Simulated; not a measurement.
# Cu4Si2Mg2S8, PBE: a self-consistent calculation at fixed positions

Program: an electronic-structure code (development build), plane waves with its own PAW datasets. The cell is a slab in vacuum. It was generated, and needn't be a real material.

## Input

Lengths are in Å, energies in eV and positions fractional. Keys for the starting density, mixing and convergence are left out.

```yaml
crystal:
  lattice:
    - [6.483425, 0.0, 0.0]
    - [-0.047034, 9.798965, 0.0]
    - [0.0, 0.0, 13.573664]
  atoms:
    - { symbol: Cu, position: [0.830365, 0.192544, 0.068629] }
    - { symbol: Cu, position: [0.145391, 0.977676, 0.24034] }
    - { symbol: Cu, position: [0.827214, 0.451558, 0.248328] }
    - { symbol: Cu, position: [0.188576, 0.699306, 0.056111] }
    - { symbol: Si, position: [0.659541, 0.818445, 0.147218] }
    - { symbol: Si, position: [0.307648, 0.330558, 0.143397] }
    - { symbol: Mg, position: [0.355687, 0.626321, 0.327209] }
    - { symbol: Mg, position: [0.661956, 0.142492, 0.339226] }
    - { symbol: S, position: [0.871364, 0.92004, 0.261881] }
    - { symbol: S, position: [0.154057, 0.137015, 0.109942] }
    - { symbol: S, position: [0.846568, 0.651891, 0.119331] }
    - { symbol: S, position: [0.174258, 0.431691, 0.27573] }
    - { symbol: S, position: [0.70499, 0.976853, 0.031453] }
    - { symbol: S, position: [0.334405, 0.459671, 0.019151] }
    - { symbol: S, position: [0.366603, 0.769634, 0.190041] }
    - { symbol: S, position: [0.624008, 0.289982, 0.179842] }
kpoints:
  mp_grid: { grid: [3, 2, 1], shift: [0.0, 0.5, 0.0] }
magnetization:
  spin_polarized: false
scf:
  occupations: { method: fermi_dirac }
  lower_state_search: "off"
hamiltonian:
  pseudopotentials: { kind: paw }
  xc: pbe
basis:
  ecutwfc: 420
```

## Result

- Free energy: -38836.8527 eV per cell, -2427.3033 eV per atom (its zero depends on the PAW datasets)
- Energy extrapolated to zero smearing: -38836.6975 eV per cell
- Valence electrons: 152
- k-points at the start of the run: 3
- Spin: not polarised

Electrons near each atom are the smooth valence density's integral over a sphere (radii in Å: Cu 1.40, Si 1.40, Mg 1.40, S 1.32). The spheres may overlap, only waves up to 11 Å⁻¹ are summed, and the values aren't ionic charges.

| Atom | Electrons |
|---|---|
| Cu 1 | 18.56 |
| Cu 2 | 18.89 |
| Cu 3 | 18.41 |
| Cu 4 | 18.27 |
| Si 5 | 3.98 |
| Si 6 | 3.89 |
| Mg 7 | 8.91 |
| Mg 8 | 8.64 |
| S 9 | 5.74 |
| S 10 | 5.40 |
| S 11 | 5.40 |
| S 12 | 5.44 |
| S 13 | 5.27 |
| S 14 | 5.30 |
| S 15 | 5.59 |
| S 16 | 5.53 |

Long-wave Fourier components of the smooth valence density, as its integral over the cell times exp(-iG·r), in electrons:

| h k l | d, Å | Re | Im |
|---|---|---|---|
| 0 0 1 | 13.574 | 54.4 | -106 |
| 0 1 0 | 9.799 | 0.10 | -3.03 |
| 0 1 1 | 7.945 | -1.47 | 0.88 |
| 0 1 -1 | 7.945 | 4.89 | 1.20 |
| 0 0 2 | 6.787 | -26.9 | -36.5 |
| 1 0 0 | 6.483 | 22.4 | 0.61 |
| 1 0 1 | 5.850 | 17.0 | -18.9 |
| 1 0 -1 | 5.850 | 12.7 | 14.7 |
| 0 1 2 | 5.579 | 0.94 | -1.79 |
| 0 1 -2 | 5.579 | 1.04 | 6.25 |
| 1 -1 0 | 5.419 | -30.3 | 4.71 |
| 1 1 0 | 5.395 | 44.2 | 1.04 |
| 1 -1 1 | 5.033 | -22.6 | 25.7 |
| 1 -1 -1 | 5.033 | -5.00 | -7.12 |

This state isn't known to be the ground state.
